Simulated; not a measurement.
# CO2NH3, BLYP: a self-consistent calculation at fixed positions

Program: an electronic-structure code (development build), plane waves with its own PAW datasets. The system is an isolated atom, molecule or cluster in a periodic box.

## Input

Lengths are in Å, energies in eV and positions fractional. Keys for the starting density, mixing and convergence are left out.

```yaml
crystal:
  lattice:
    - [12.561565, 0.0, 0.0]
    - [0.0, 11.457223, 0.0]
    - [0.0, 0.0, 10.442637]
  atoms:
    - { symbol: C, position: [0.498630158, 0.508643563, 0.526317685] }
    - { symbol: O, position: [0.607638202, 0.496305193, 0.556322375] }
    - { symbol: "N", position: [0.427129577, 0.40805011, 0.521446067] }
    - { symbol: O, position: [0.462452592, 0.606974206, 0.496093667] }
    - { symbol: H, position: [0.641526817, 0.472225612, 0.478054966] }
    - { symbol: H, position: [0.407526749, 0.393025794, 0.431211403] }
    - { symbol: H, position: [0.358473183, 0.435489614, 0.568788597] }
kpoints:
  mp_grid: { grid: [1, 1, 1], shift: [0.0, 0.0, 0.0] }
magnetization:
  spin_polarized: false
scf:
  occupations: { method: gaussian, width: 0.0289 }
  lower_state_search: "off"
hamiltonian:
  pseudopotentials: { kind: paw }
  xc: blyp
basis:
  ecutwfc: 420
```

## Result

- Free energy: -1821.9761 eV per cell, -260.2823 eV per atom (its zero depends on the PAW datasets)
- Energy extrapolated to zero smearing: -1821.9761 eV per cell
- Valence electrons: 24
- k-points at the start of the run: 1
- Spin: not polarised

Electrons near each atom are the smooth valence density's integral over a sphere (radii in Å: C 1.06, O 0.95, N 1.02, H 0.66). The spheres may overlap, only waves up to 11 Å⁻¹ are summed, and the values aren't ionic charges.

| Atom | Electrons |
|---|---|
| C 1 | 5.15 |
| O 2 | 5.95 |
| N 3 | 5.46 |
| O 4 | 5.86 |
| H 5 | 1.05 |
| H 6 | 1.01 |
| H 7 | 0.91 |

Long-wave Fourier components of the smooth valence density, as its integral over the cell times exp(-iG·r), in electrons:

| h k l | d, Å | Re | Im |
|---|---|---|---|
| 1 0 0 | 12.562 | -20.7 | -0.39 |
| 0 1 0 | 11.457 | -20.8 | 0.12 |
| 0 0 1 | 10.443 | -22.5 | 3.19 |
| 1 1 0 | 8.465 | 17.1 | -0.99 |
| 1 -1 0 | 8.465 | 18.4 | 0.12 |
| 1 0 1 | 8.030 | 18.5 | -2.04 |
| 1 0 -1 | 8.030 | 20.4 | 3.05 |
| 0 1 1 | 7.718 | 19.9 | -3.26 |
| 0 1 -1 | 7.718 | 19.0 | 2.79 |
| 1 1 1 | 6.576 | -15.6 | 3.16 |
| 1 1 -1 | 6.576 | -16.7 | -1.34 |
| 1 -1 1 | 6.576 | -16.0 | 2.22 |
| 1 -1 -1 | 6.576 | -18.6 | -2.92 |
| 2 0 0 | 6.281 | 12.5 | 1.59 |

This state isn't known to be the ground state.
